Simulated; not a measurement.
# Ti2Ge2Sm2, PBE: a self-consistent calculation at fixed positions

Program: an electronic-structure code (development build), plane waves with its own PAW datasets. The cell is strained, with displaced atoms. It was generated, and needn't be a real material.

## Input

Lengths are in Å, energies in eV and positions fractional. Keys for the starting density, mixing and convergence are left out.

```yaml
crystal:
  lattice:
    - [0.011461, 4.191774, -0.018178]
    - [4.190182, 0.011461, 0.00808]
    - [2.085467, 2.13616, -7.846888]
  atoms:
    - { symbol: Ti, position: [0.469535, 0.008734, 0.020861], spin: 1.0 }
    - { symbol: Ti, position: [0.036726, 0.527146, 0.98818], spin: 1.0 }
    - { symbol: Ge, position: [0.087258, 0.172759, 0.731346] }
    - { symbol: Ge, position: [0.930017, 0.874046, 0.251549] }
    - { symbol: Sm, position: [0.275036, 0.293185, 0.381814], spin: 5.0 }
    - { symbol: Sm, position: [0.683189, 0.657358, 0.651946], spin: 5.0 }
kpoints:
  mp_grid: { grid: [5, 5, 3], shift: [0.5, 0.5, 0.0] }
magnetization:
  spin_polarized: true
scf:
  occupations: { method: gaussian, width: 0.0605 }
hamiltonian:
  pseudopotentials: { kind: paw }
  xc: pbe
basis:
  ecutwfc: 420
```

## Result

- Free energy: -30080.2762 eV per cell, -5013.3794 eV per atom (its zero depends on the PAW datasets)
- Energy extrapolated to zero smearing: -30080.2549 eV per cell
- Valence electrons: 84
- k-points at the start of the run: 38
- Spin: collinear
- Total spin moment of the cell: about 14.0 μB

Electrons near each atom are the smooth valence density's integral over a sphere (radii in Å: Ti 1.40, Ge 1.40, Sm 1.40). The spheres may overlap, only waves up to 11 Å⁻¹ are summed, and the values aren't ionic charges. The spin moments are the program's own, from other spheres that don't overlap.

| Atom | Electrons | Spin moment, μB |
|---|---|---|
| Ti 1 | 10.73 | 0.68 |
| Ti 2 | 10.65 | 0.89 |
| Ge 3 | 13.13 | -0.08 |
| Ge 4 | 13.10 | -0.07 |
| Sm 5 | 13.79 | 5.53 |
| Sm 6 | 13.83 | 5.49 |

Long-wave Fourier components of the smooth valence density, as its integral over the cell times exp(-iG·r), in electrons:

| h k l | d, Å | Re | Im |
|---|---|---|---|
| 0 0 1 | 7.842 | 1.36 | 1.31 |
| 1 0 1 | 4.058 | -2.57 | -2.24 |
| 0 1 0 | 4.052 | 4.17 | -2.37 |
| 0 1 1 | 4.044 | 8.02 | -2.85 |
| 1 0 0 | 4.041 | 13.5 | -5.68 |
| 0 0 2 | 3.921 | -7.66 | -2.82 |
| 1 0 2 | 3.284 | -0.57 | -2.65 |
| 0 1 -1 | 3.276 | 0.70 | 10.6 |
| 0 1 2 | 3.263 | 3.48 | -2.69 |
| 1 0 -1 | 3.256 | 5.88 | 0.37 |
| 1 1 1 | 2.972 | 21.6 | 2.51 |
| 1 -1 0 | 2.955 | 20.3 | -0.12 |
| 1 1 2 | 2.782 | -27.1 | 2.35 |
| 1 1 0 | 2.776 | -22.1 | -2.25 |

This state isn't known to be the ground state. An open f shell has many self-consistent states, and a run often ends in a higher one.
